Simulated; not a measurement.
# O6NbReSr2, r2SCAN: a self-consistent calculation at fixed positions

Program: an electronic-structure code (development build), plane waves with its own PAW datasets. The cell is a known structure type with other elements put in, at an estimated volume. It was generated, and needn't be a real material.

## Input

Lengths are in Å, energies in eV and positions fractional. Keys for the starting density, mixing and convergence are left out.

```yaml
crystal:
  lattice:
    - [0.0, 5.568068, 0.0]
    - [5.568068, 0.0, 0.0]
    - [2.784034, 2.784034, -3.979351]
  atoms:
    - { symbol: O, position: [0.2282, 0.2897, 0.0] }
    - { symbol: O, position: [0.2897, 0.7718, 0.0] }
    - { symbol: O, position: [0.7718, 0.7103, 0.0] }
    - { symbol: O, position: [0.7103, 0.2282, 0.0] }
    - { symbol: Nb, position: [0.0, 0.0, 0.0] }
    - { symbol: Re, position: [0.5, 0.5, 0.0] }
    - { symbol: Sr, position: [0.75, 0.25, 0.5] }
    - { symbol: Sr, position: [0.25, 0.75, 0.5] }
    - { symbol: O, position: [0.2575, 0.2575, 0.485] }
    - { symbol: O, position: [0.7425, 0.7425, 0.515] }
kpoints:
  mp_grid: { grid: [4, 4, 5], shift: [0.0, 0.0, 0.5] }
magnetization:
  spin_polarized: false
scf:
  occupations: { method: fermi_dirac }
  lower_state_search: "off"
hamiltonian:
  pseudopotentials: { kind: paw }
  xc: r2scan
basis:
  ecutwfc: 500
```

## Result

- Free energy: -25977.0358 eV per cell, -2597.7036 eV per atom (its zero depends on the PAW datasets)
- Energy extrapolated to zero smearing: -25976.9851 eV per cell
- Valence electrons: 84
- k-points at the start of the run: 42
- Spin: not polarised

Electrons near each atom are the smooth valence density's integral over a sphere (radii in Å: O 0.95, Nb 1.40, Re 1.40, Sr 1.40). The spheres may overlap, only waves up to 11 Å⁻¹ are summed, and the values aren't ionic charges.

| Atom | Electrons |
|---|---|
| O 1 | 5.84 |
| O 2 | 5.84 |
| O 3 | 5.84 |
| O 4 | 5.84 |
| Nb 5 | 11.82 |
| Re 6 | 14.93 |
| Sr 7 | 8.05 |
| Sr 8 | 8.05 |
| O 9 | 5.83 |
| O 10 | 5.83 |

Long-wave Fourier components of the smooth valence density, as its integral over the cell times exp(-iG·r), in electrons:

| h k l | d, Å | Re | Im |
|---|---|---|---|
| 0 1 0 | 4.562 | -3.46 | 0.00 |
| 0 1 1 | 4.562 | -3.46 | 0.00 |
| 1 0 0 | 4.562 | -3.46 | 0.00 |
| 1 0 1 | 4.562 | -3.46 | 0.00 |
| 0 0 1 | 3.979 | 17.0 | 0.00 |
| 1 1 1 | 3.937 | 16.2 | 0.00 |
| 1 -1 0 | 3.937 | 16.2 | 0.00 |
| 1 1 0 | 2.799 | 13.0 | 0.00 |
| 1 1 2 | 2.799 | 13.0 | 0.00 |
| 1 -1 1 | 2.799 | 13.0 | 0.00 |
| 1 -1 -1 | 2.799 | 13.0 | 0.00 |
| 0 2 1 | 2.784 | 14.9 | 0.00 |
| 2 0 1 | 2.784 | 14.9 | 0.00 |
| 0 1 2 | 2.395 | -0.93 | 0.00 |

This state isn't known to be the ground state.
